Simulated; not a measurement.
# Br4Cu5Se4Hg3, r2SCAN: a self-consistent calculation at fixed positions

Program: an electronic-structure code (development build), plane waves with its own PAW datasets. The cell is a crystal's, with a point defect. It was generated, and needn't be a real material.

## Input

Lengths are in Å, energies in eV and positions fractional. Keys for the starting density, mixing and convergence are left out.

```yaml
crystal:
  lattice:
    - [10.132447, 7.1e-05, -0.046085]
    - [3.0e-05, 4.290807, 0.019659]
    - [-0.041816, 0.0422, 9.270865]
  atoms:
    - { symbol: Br, position: [0.234058, 0.972429, 0.472802] }
    - { symbol: Br, position: [0.749686, 0.977913, 0.520893] }
    - { symbol: Cu, position: [0.091296, 0.979966, 0.220726] }
    - { symbol: Cu, position: [0.388977, 0.971302, 0.207776] }
    - { symbol: Cu, position: [0.60677, 0.993552, 0.76322] }
    - { symbol: Cu, position: [0.889478, 0.951225, 0.780899] }
    - { symbol: Br, position: [0.259116, 0.994324, 0.012506] }
    - { symbol: Br, position: [0.778464, 0.004205, 0.97882] }
    - { symbol: Se, position: [0.018182, 0.518517, 0.734715] }
    - { symbol: Se, position: [0.469133, 0.541387, 0.742597] }
    - { symbol: Se, position: [0.523714, 0.472245, 0.22451] }
    - { symbol: Se, position: [0.970066, 0.47029, 0.235974] }
    - { symbol: Hg, position: [0.232632, 0.485692, 0.762054] }
    - { symbol: Hg, position: [0.745744, 0.53493, 0.2109] }
    - { symbol: Hg, position: [0.976073, 0.47673, 0.481121] }
    - { symbol: Cu, position: [0.484759, 0.475534, 0.483068] }
kpoints:
  mp_grid: { grid: [2, 4, 2], shift: [0.5, 0.0, 0.5] }
magnetization:
  spin_polarized: false
scf:
  occupations: { method: fermi_dirac, width: 0.0381 }
  lower_state_search: "off"
hamiltonian:
  pseudopotentials: { kind: paw }
  xc: r2scan
basis:
  ecutwfc: 500
```

## Result

- Free energy: -107725.3167 eV per cell, -6732.8323 eV per atom (its zero depends on the PAW datasets)
- Energy extrapolated to zero smearing: -107725.3020 eV per cell
- Valence electrons: 247
- k-points at the start of the run: 8
- Spin: not polarised

Electrons near each atom are the smooth valence density's integral over a sphere (radii in Å: Br 1.40, Cu 1.40, Se 1.40, Hg 1.40). The spheres may overlap, only waves up to 11 Å⁻¹ are summed, and the values aren't ionic charges.

| Atom | Electrons |
|---|---|
| Br 1 | 6.02 |
| Br 2 | 6.05 |
| Cu 3 | 18.31 |
| Cu 4 | 18.41 |
| Cu 5 | 18.20 |
| Cu 6 | 18.60 |
| Br 7 | 6.21 |
| Br 8 | 6.25 |
| Se 9 | 15.54 |
| Se 10 | 15.11 |
| Se 11 | 15.30 |
| Se 12 | 15.52 |
| Hg 13 | 18.85 |
| Hg 14 | 18.86 |
| Hg 15 | 18.79 |
| Cu 16 | 18.21 |

Long-wave Fourier components of the smooth valence density, as its integral over the cell times exp(-iG·r), in electrons:

| h k l | d, Å | Re | Im |
|---|---|---|---|
| 1 0 0 | 10.132 | 4.51 | 2.96 |
| 0 0 1 | 9.270 | -16.1 | -2.85 |
| 1 0 -1 | 6.871 | 0.20 | 0.74 |
| 1 0 1 | 6.809 | -2.10 | 1.45 |
| 2 0 0 | 5.066 | 48.8 | 9.53 |
| 0 0 2 | 4.635 | -93.5 | -12.7 |
| 2 0 -1 | 4.463 | -34.8 | 4.21 |
| 2 0 1 | 4.429 | -28.6 | -7.99 |
| 0 1 0 | 4.291 | -30.7 | 9.53 |
| 1 0 -2 | 4.229 | 0.69 | -6.07 |
| 1 0 2 | 4.201 | -6.45 | 5.13 |
| 1 1 0 | 3.951 | -2.00 | 1.03 |
| 1 -1 0 | 3.951 | 4.19 | -0.88 |
| 0 1 1 | 3.908 | 30.1 | 8.16 |

This state isn't known to be the ground state.
